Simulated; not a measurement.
# ZnYb, a composed functional: a self-consistent calculation at fixed positions

Program: an electronic-structure code (development build), plane waves with its own PAW datasets. The cell is a known structure type with other elements put in, at an estimated volume. It was generated, and needn't be a real material.

## Input

Lengths are in Å, energies in eV and positions fractional. Keys for the starting density, mixing and convergence are left out.

```yaml
crystal:
  lattice:
    - [3.524401, 0.0, 0.0]
    - [0.0, 3.524401, 0.0]
    - [0.0, 0.0, 3.524401]
  atoms:
    - { symbol: Zn, position: [0.5, 0.5, 0.5] }
    - { symbol: Yb, position: [0.0, 0.0, 0.0] }
kpoints:
  mp_grid: { grid: [5, 5, 5], shift: [0.0, 0.0, 0.0] }
magnetization:
  spin_polarized: false
scf:
  occupations: { method: fermi_dirac }
  lower_state_search: "off"
hamiltonian:
  pseudopotentials: { kind: paw }
  xc: { exchange: { slater: 0.43, rpbe: 0.57 }, correlation: lyp }
basis:
  ecutwfc: 420
```

## Result

- Free energy: -16932.8231 eV per cell, -8466.4116 eV per atom (its zero depends on the PAW datasets)
- Energy extrapolated to zero smearing: -16932.7792 eV per cell
- Valence electrons: 36
- k-points at the start of the run: 10
- Spin: not polarised

Electrons near each atom are the smooth valence density's integral over a sphere (radii in Å: Zn 1.40, Yb 1.40). The spheres may overlap, only waves up to 11 Å⁻¹ are summed, and the values aren't ionic charges.

| Atom | Electrons |
|---|---|
| Zn 1 | 11.33 |
| Yb 2 | 22.16 |

Long-wave Fourier components of the smooth valence density, as its integral over the cell times exp(-iG·r), in electrons:

| h k l | d, Å | Re | Im |
|---|---|---|---|
| 0 0 1 | 3.524 | 8.70 | 0.00 |
| 0 1 0 | 3.524 | 8.70 | 0.00 |
| 1 0 0 | 3.524 | 8.70 | 0.00 |
| 0 1 1 | 2.492 | 22.0 | 0.00 |
| 0 1 -1 | 2.492 | 22.0 | 0.00 |
| 1 0 1 | 2.492 | 22.0 | 0.00 |
| 1 0 -1 | 2.492 | 22.0 | 0.00 |
| 1 1 0 | 2.492 | 22.0 | 0.00 |
| 1 -1 0 | 2.492 | 22.0 | 0.00 |
| 1 1 1 | 2.035 | 5.81 | 0.00 |
| 1 1 -1 | 2.035 | 5.81 | 0.00 |
| 1 -1 1 | 2.035 | 5.81 | 0.00 |
| 1 -1 -1 | 2.035 | 5.81 | 0.00 |
| 0 0 2 | 1.762 | 15.9 | 0.00 |

This state isn't known to be the ground state.
